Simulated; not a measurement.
# Ho2Cu10, PBE: a self-consistent calculation at fixed positions

Program: an electronic-structure code (development build), plane waves with its own PAW datasets. The cell is a slab in vacuum. It was generated, and needn't be a real material.

## Input

Lengths are in Å, energies in eV and positions fractional. Keys for the starting density, mixing and convergence are left out.

```yaml
crystal:
  lattice:
    - [4.929525, 0.0, 0.0]
    - [-2.344811, -5.582491, 0.0]
    - [0.0, 0.0, 13.510379]
  atoms:
    - { symbol: Ho, position: [0.898821, 0.74586, 0.114063] }
    - { symbol: Ho, position: [0.661618, 0.280766, 0.32437] }
    - { symbol: Cu, position: [0.297627, 0.593157, 0.044745] }
    - { symbol: Cu, position: [0.067617, 0.077723, 0.259187] }
    - { symbol: Cu, position: [0.450765, 0.890732, 0.194757] }
    - { symbol: Cu, position: [0.260378, 0.425327, 0.40535] }
    - { symbol: Cu, position: [0.481488, 0.964546, 0.014012] }
    - { symbol: Cu, position: [0.276011, 0.504661, 0.238132] }
    - { symbol: Cu, position: [0.380501, 0.239005, 0.120632] }
    - { symbol: Cu, position: [0.150776, 0.771434, 0.336309] }
    - { symbol: Cu, position: [0.849892, 0.215706, 0.109192] }
    - { symbol: Cu, position: [0.64113, 0.745753, 0.339172] }
kpoints:
  mp_grid: { grid: [4, 3, 1], shift: [0.0, 0.5, 0.0] }
magnetization:
  spin_polarized: false
scf:
  occupations: { method: fermi_dirac }
  lower_state_search: "off"
hamiltonian:
  pseudopotentials: { kind: paw }
  xc: pbe
basis:
  ecutwfc: 420
```

## Result

- Free energy: -88881.4728 eV per cell, -7406.7894 eV per atom (its zero depends on the PAW datasets)
- Energy extrapolated to zero smearing: -88880.7133 eV per cell
- Valence electrons: 232
- k-points at the start of the run: 7
- Spin: not polarised

Electrons near each atom are the smooth valence density's integral over a sphere (radii in Å: Ho 1.40, Cu 1.40). The spheres may overlap, only waves up to 11 Å⁻¹ are summed, and the values aren't ionic charges.

| Atom | Electrons |
|---|---|
| Ho 1 | 19.06 |
| Ho 2 | 19.00 |
| Cu 3 | 18.76 |
| Cu 4 | 18.87 |
| Cu 5 | 19.04 |
| Cu 6 | 18.56 |
| Cu 7 | 18.73 |
| Cu 8 | 19.04 |
| Cu 9 | 18.79 |
| Cu 10 | 18.76 |
| Cu 11 | 18.73 |
| Cu 12 | 18.78 |

Long-wave Fourier components of the smooth valence density, as the integral over the cell of the density times exp(-iG·r), in electrons:

| h k l | d, Å | Re | Im |
|---|---|---|---|
| 0 0 1 | 13.510 | 42.5 | -160 |
| 0 0 2 | 6.755 | -30.2 | -15.2 |
| 0 1 0 | 5.582 | 1.24 | 9.67 |
| 0 1 1 | 5.159 | 26.1 | 0.18 |
| 0 1 -1 | 5.159 | 17.7 | 1.94 |
| 1 0 0 | 4.545 | -24.6 | -37.4 |
| 0 0 3 | 4.503 | 37.5 | -33.4 |
| 1 -1 0 | 4.473 | -11.5 | 29.0 |
| 1 0 1 | 4.308 | -36.0 | 5.02 |
| 1 0 -1 | 4.308 | 9.18 | -10.3 |
| 0 1 2 | 4.303 | -19.7 | -17.7 |
| 0 1 -2 | 4.303 | 4.66 | 19.2 |
| 1 -1 1 | 4.247 | -8.53 | 1.43 |
| 1 -1 -1 | 4.247 | -37.6 | 6.72 |

This state isn't known to be the ground state. Spin polarisation was switched off, and a magnetic state may lie much lower.
